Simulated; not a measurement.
# CuF, a composed functional: a self-consistent calculation at fixed positions

Program: an electronic-structure code (development build), plane waves with its own PAW datasets. The cell matches entry 9008843 of the Crystallography Open Database, at 1.036 times its volume per atom.

## Input

Lengths are in Å, energies in eV and positions fractional. Keys for the starting density, mixing and convergence are left out.

```yaml
crystal:
  lattice:
    - [0.0, 2.153051, 2.153051]
    - [2.153051, 0.0, 2.153051]
    - [2.153051, 2.153051, 0.0]
  atoms:
    - { symbol: Cu, position: [0.0, 0.0, 0.0] }
    - { symbol: F, position: [0.25, 0.25, 0.25] }
kpoints:
  mp_grid: { grid: [4, 4, 4], shift: [0, 0, 0] }
magnetization:
  spin_polarized: false
scf:
  occupations: { method: gaussian, width: 0.0255 }
hamiltonian:
  pseudopotentials: { kind: paw }
  xc:
    exchange: pbe
    correlation: pbe
    exx: { coeff: 0.224, omega: 0.211 }
basis:
  ecutwfc: 420
```

## Result

The hybrid ran on the mesh above. Its free energy and density were then corrected to a 7×7×7 mesh, by adding the change that a PBE run showed between the two meshes.

- Free energy: -7430.5306 eV per cell, -3715.2653 eV per atom (its zero depends on the PAW datasets)
- Valence electrons: 26
- k-points at the start of the run: 8
- Spin: not polarised

Electrons near each atom are the smooth valence density's integral over a sphere (radii in Å: Cu 1.40, F 0.96). The spheres may overlap, only waves up to 11 Å⁻¹ are summed, and the values aren't ionic charges.

| Atom | Electrons |
|---|---|
| Cu 1 | 19.69 |
| F 2 | 6.89 |

Long-wave Fourier components of the smooth valence density, as its integral over the cell times exp(-iG·r), in electrons:

| h k l | d, Å | Re | Im |
|---|---|---|---|
| 0 0 1 | 2.486 | 13.4 | -4.83 |
| 0 1 0 | 2.486 | 13.4 | -4.83 |
| 1 0 0 | 2.486 | 13.4 | -4.83 |
| 1 1 1 | 2.486 | 13.4 | 4.83 |
| 0 1 1 | 2.153 | 7.90 | 0.00 |
| 1 0 1 | 2.153 | 7.90 | 0.00 |
| 1 1 0 | 2.153 | 7.90 | 0.00 |
| 0 1 -1 | 1.522 | 11.7 | 0.00 |
| 1 0 -1 | 1.522 | 11.7 | 0.00 |
| 1 1 2 | 1.522 | 11.7 | 0.00 |
| 1 2 1 | 1.522 | 11.7 | 0.00 |
| 1 -1 0 | 1.522 | 11.7 | 0.00 |
| 2 1 1 | 1.522 | 11.7 | 0.00 |
| 0 1 2 | 1.298 | 7.20 | 2.03 |

This state isn't known to be the ground state.
